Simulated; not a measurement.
# Cs2La2Zn2Ga6, PBE: a self-consistent calculation at fixed positions

Program: an electronic-structure code (development build), plane waves with its own PAW datasets. The cell is a known structure type with other elements put in, at an estimated volume. It was generated, and needn't be a real material.

## Input

Lengths are in Å, energies in eV and positions fractional. Keys for the starting density, mixing and convergence are left out.

```yaml
crystal:
  lattice:
    - [4.203315, 0.0, 0.0]
    - [2.101658, -7.699978, 0.0]
    - [0.0, 0.0, -11.19803]
  atoms:
    - { symbol: Cs, position: [0.74199, 0.51602, 0.75] }
    - { symbol: Cs, position: [0.25801, 0.48398, 0.25] }
    - { symbol: La, position: [0.0, 0.0, 0.0] }
    - { symbol: La, position: [0.0, 0.0, 0.5] }
    - { symbol: Zn, position: [0.45906, 0.08188, 0.75] }
    - { symbol: Zn, position: [0.54094, 0.91812, 0.25] }
    - { symbol: Ga, position: [0.37257, 0.25486, 0.93407] }
    - { symbol: Ga, position: [0.62743, 0.74514, 0.43407] }
    - { symbol: Ga, position: [0.62743, 0.74514, 0.06593] }
    - { symbol: Ga, position: [0.37257, 0.25486, 0.56593] }
    - { symbol: Ga, position: [0.05849, 0.88302, 0.75] }
    - { symbol: Ga, position: [0.94151, 0.11698, 0.25] }
kpoints:
  mp_grid: { grid: [5, 3, 2], shift: [0.0, 0.5, 0.5] }
magnetization:
  spin_polarized: false
scf:
  occupations: { method: fermi_dirac, width: 0.0878 }
  lower_state_search: "off"
hamiltonian:
  pseudopotentials: { kind: paw }
  xc: pbe
basis:
  ecutwfc: 420
```

## Result

- Free energy: -53175.6595 eV per cell, -4431.3050 eV per atom (its zero depends on the PAW datasets)
- Energy extrapolated to zero smearing: -53175.4920 eV per cell
- Valence electrons: 142
- k-points at the start of the run: 8
- Spin: not polarised

Electrons near each atom are the smooth valence density's integral over a sphere (radii in Å: Cs 1.40, La 1.40, Zn 1.40, Ga 1.40). The spheres may overlap, only waves up to 11 Å⁻¹ are summed, and the values aren't ionic charges.

| Atom | Electrons |
|---|---|
| Cs 1 | 6.70 |
| Cs 2 | 6.70 |
| La 3 | 8.29 |
| La 4 | 8.29 |
| Zn 5 | 11.39 |
| Zn 6 | 11.39 |
| Ga 7 | 11.88 |
| Ga 8 | 11.88 |
| Ga 9 | 11.88 |
| Ga 10 | 11.88 |
| Ga 11 | 11.95 |
| Ga 12 | 11.95 |

Long-wave Fourier components of the smooth valence density, as its integral over the cell times exp(-iG·r), in electrons:

| h k l | d, Å | Re | Im |
|---|---|---|---|
| 0 1 0 | 7.700 | 39.9 | 0.00 |
| 0 1 1 | 6.345 | 12.5 | 0.00 |
| 0 1 -1 | 6.345 | -12.5 | 0.00 |
| 0 0 2 | 5.599 | -9.95 | 0.00 |
| 0 1 2 | 4.528 | -10.6 | 0.00 |
| 0 1 -2 | 4.528 | -10.6 | 0.00 |
| 1 0 0 | 4.055 | -16.7 | 0.00 |
| 1 1 0 | 4.055 | -16.7 | 0.00 |
| 0 2 0 | 3.850 | -8.88 | 0.00 |
| 1 0 1 | 3.813 | 15.0 | 0.00 |
| 1 0 -1 | 3.813 | -15.0 | 0.00 |
| 1 1 1 | 3.813 | -15.0 | 0.00 |
| 1 1 -1 | 3.813 | 15.0 | 0.00 |
| 0 2 1 | 3.641 | -3.25 | 0.00 |

This state isn't known to be the ground state.
